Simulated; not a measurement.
# F12Pt2Mn2, PBE +U: a self-consistent calculation at fixed positions

Program: an electronic-structure code (development build), plane waves with its own PAW datasets. The cell matches entry 1536610 of the Crystallography Open Database, at 0.987 times its volume per atom.

## Input

Lengths are in Å, energies in eV and positions fractional. Keys for the starting density, mixing and convergence are left out.

```yaml
crystal:
  lattice:
    - [0.0, 2.926359, 9.4467567]
    - [-2.53429509, -1.46316954, 9.4467567]
    - [2.53429509, -1.46316954, 9.4467567]
  atoms:
    - { symbol: F, position: [0.008, 0.641, 0.231] }
    - { symbol: F, position: [0.508, 0.141, 0.731] }
    - { symbol: F, position: [0.231, 0.008, 0.641] }
    - { symbol: F, position: [0.731, 0.508, 0.141] }
    - { symbol: F, position: [0.141, 0.731, 0.508] }
    - { symbol: F, position: [0.641, 0.231, 0.008] }
    - { symbol: F, position: [0.492, 0.859, 0.269] }
    - { symbol: F, position: [0.992, 0.359, 0.769] }
    - { symbol: F, position: [0.269, 0.492, 0.859] }
    - { symbol: F, position: [0.769, 0.992, 0.359] }
    - { symbol: F, position: [0.359, 0.769, 0.992] }
    - { symbol: F, position: [0.859, 0.269, 0.492] }
    - { symbol: Pt, position: [0.0, 0.0, 0.0] }
    - { symbol: Pt, position: [0.5, 0.5, 0.5] }
    - { symbol: Mn, position: [0.25, 0.25, 0.25], spin: 4.5 }
    - { symbol: Mn, position: [0.75, 0.75, 0.75], spin: -4.5 }
kpoints:
  mp_grid: { grid: [4, 4, 4], shift: [0.0, 0.0, 0.0] }
magnetization:
  spin_polarized: true
scf:
  occupations: { method: fermi_dirac }
hamiltonian:
  pseudopotentials: { kind: paw }
  xc: pbe
  hubbard:
    projectors: all-electron-ortho-atomic
    sites: [{ species: Mn, l: d, u_eff: 4.16 }]
basis:
  ecutwfc: 420
```

## Result

- Free energy: -42536.5671 eV per cell, -2658.5354 eV per atom (its zero depends on the PAW datasets)
- Energy extrapolated to zero smearing: -42536.5671 eV per cell
- Valence electrons: 150
- k-points at the start of the run: 14
- Spin: collinear
- Total spin moment of the cell: about 0.0 μB

Electrons near each atom are the smooth valence density's integral over a sphere (radii in Å: F 0.96, Pt 1.40, Mn 1.40). The spheres may overlap, only waves up to 11 Å⁻¹ are summed, and the values aren't ionic charges. The spin moments are the program's own, from other spheres that don't overlap.

| Atom | Electrons | Spin moment, μB |
|---|---|---|
| F 1 | 6.78 | 0.01 |
| F 2 | 6.78 | -0.01 |
| F 3 | 6.78 | 0.01 |
| F 4 | 6.78 | -0.01 |
| F 5 | 6.78 | -0.01 |
| F 6 | 6.78 | 0.01 |
| F 7 | 6.78 | 0.01 |
| F 8 | 6.78 | -0.01 |
| F 9 | 6.78 | 0.01 |
| F 10 | 6.78 | -0.01 |
| F 11 | 6.78 | -0.01 |
| F 12 | 6.78 | 0.01 |
| Pt 13 | 18.07 | 0.00 |
| Pt 14 | 18.07 | 0.00 |
| Mn 15 | 14.34 | 4.12 |
| Mn 16 | 14.34 | -4.12 |

Long-wave Fourier components of the smooth valence density, as its integral over the cell times exp(-iG·r), in electrons:

| h k l | d, Å | Re | Im |
|---|---|---|---|
| 2 2 2 | 4.723 | 8.16 | 0.00 |
| 1 0 1 | 4.193 | 6.92 | 0.00 |
| 1 1 0 | 4.193 | 6.92 | 0.00 |
| 0 1 1 | 4.193 | 6.92 | 0.00 |
| 1 1 2 | 3.731 | 60.4 | 0.00 |
| 1 2 1 | 3.731 | 60.4 | 0.00 |
| 2 1 1 | 3.731 | 60.4 | 0.00 |
| 3 3 2 | 2.757 | 28.3 | 0.00 |
| 2 3 3 | 2.757 | 28.3 | 0.00 |
| 3 2 3 | 2.757 | 28.3 | 0.00 |
| 0 1 -1 | 2.534 | 10.0 | 0.00 |
| 1 0 -1 | 2.534 | 10.0 | 0.00 |
| 1 -1 0 | 2.534 | 10.0 | 0.00 |
| 4 3 3 | 2.381 | -3.02 | 0.00 |

This state isn't known to be the ground state.
